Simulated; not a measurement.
# Zn2Li2N4H8, a composed functional: a self-consistent calculation at fixed positions

Program: an electronic-structure code (development build), plane waves with its own PAW datasets. The cell is a known structure type with other elements put in, at an estimated volume, with no exact symmetry. It was generated, and needn't be a real material.

## Input

Lengths are in Å, energies in eV and positions fractional. Keys for the starting density, mixing and convergence are left out.

```yaml
crystal:
  lattice:
    - [3.92977488, 0.0733217, -0.06317643]
    - [0.1199232, 6.51475941, -0.00191663]
    - [-1.16284312, -0.02168529, 6.848387]
  atoms:
    - { symbol: Zn, position: [0.778444, 0.957171, 0.551494] }
    - { symbol: Zn, position: [0.249917, 0.458854, 0.453495] }
    - { symbol: Li, position: [0.773369, 0.327861, 0.633207] }
    - { symbol: Li, position: [0.216638, 0.821005, 0.384503] }
    - { symbol: "N", position: [0.836168, 0.826805, 0.822563] }
    - { symbol: "N", position: [0.144239, 0.335049, 0.189851] }
    - { symbol: H, position: [0.827298, 0.69159, 0.810848] }
    - { symbol: H, position: [0.190286, 0.193384, 0.188978] }
    - { symbol: H, position: [0.04522, 0.873641, 0.882294] }
    - { symbol: H, position: [0.961311, 0.367363, 0.121927] }
    - { symbol: "N", position: [0.608607, 0.910187, 0.932233] }
    - { symbol: "N", position: [0.384523, 0.406259, 0.065522] }
    - { symbol: H, position: [0.60402, 0.035655, 0.91356] }
    - { symbol: H, position: [0.400081, 0.543636, 0.079489] }
    - { symbol: H, position: [0.740599, 0.881141, 0.056852] }
    - { symbol: H, position: [0.24684, 0.383356, 0.94557] }
kpoints:
  mp_grid: { grid: [5, 3, 3], shift: [0.5, 0.5, 0.5] }
magnetization:
  spin_polarized: false
scf:
  occupations: { method: fermi_dirac }
  lower_state_search: "off"
hamiltonian:
  pseudopotentials: { kind: paw }
  xc: { exchange: pbe, correlation: pbe }
basis:
  ecutwfc: 420
```

## Result

- Free energy: -8702.4704 eV per cell, -543.9044 eV per atom (its zero depends on the PAW datasets)
- Energy extrapolated to zero smearing: -8702.4341 eV per cell
- Valence electrons: 58
- k-points at the start of the run: 23
- Spin: not polarised

Electrons near each atom are the smooth valence density's integral over a sphere (radii in Å: Zn 1.40, Li 1.40, N 1.02, H 0.66). The spheres may overlap, only waves up to 11 Å⁻¹ are summed, and the values aren't ionic charges.

| Atom | Electrons |
|---|---|
| Zn 1 | 11.26 |
| Zn 2 | 11.33 |
| Li 3 | 2.70 |
| Li 4 | 2.73 |
| N 5 | 5.93 |
| N 6 | 5.80 |
| H 7 | 1.26 |
| H 8 | 1.14 |
| H 9 | 1.21 |
| H 10 | 1.49 |
| N 11 | 5.91 |
| N 12 | 5.66 |
| H 13 | 1.42 |
| H 14 | 1.22 |
| H 15 | 1.15 |
| H 16 | 1.19 |

Long-wave Fourier components of the smooth valence density, as its integral over the cell times exp(-iG·r), in electrons:

| h k l | d, Å | Re | Im |
|---|---|---|---|
| 0 0 1 | 6.829 | -7.80 | 0.47 |
| 0 1 0 | 6.511 | -0.25 | 0.21 |
| 0 1 1 | 4.713 | -8.71 | 11.7 |
| 0 1 -1 | 4.712 | 9.16 | -11.8 |
| 1 0 0 | 3.862 | 1.38 | -0.02 |
| 1 0 -1 | 3.661 | 11.0 | 0.52 |
| 0 0 2 | 3.414 | 15.8 | -0.01 |
| 1 1 0 | 3.376 | -9.44 | 23.7 |
| 1 -1 0 | 3.270 | 11.5 | 22.8 |
| 0 2 0 | 3.256 | 12.3 | 25.7 |
| 1 1 -1 | 3.239 | -1.82 | -9.56 |
| 1 -1 -1 | 3.145 | -1.47 | -8.68 |
| 1 0 1 | 3.125 | -20.4 | 0.47 |
| 0 1 2 | 3.024 | -8.88 | 0.68 |

This state isn't known to be the ground state.
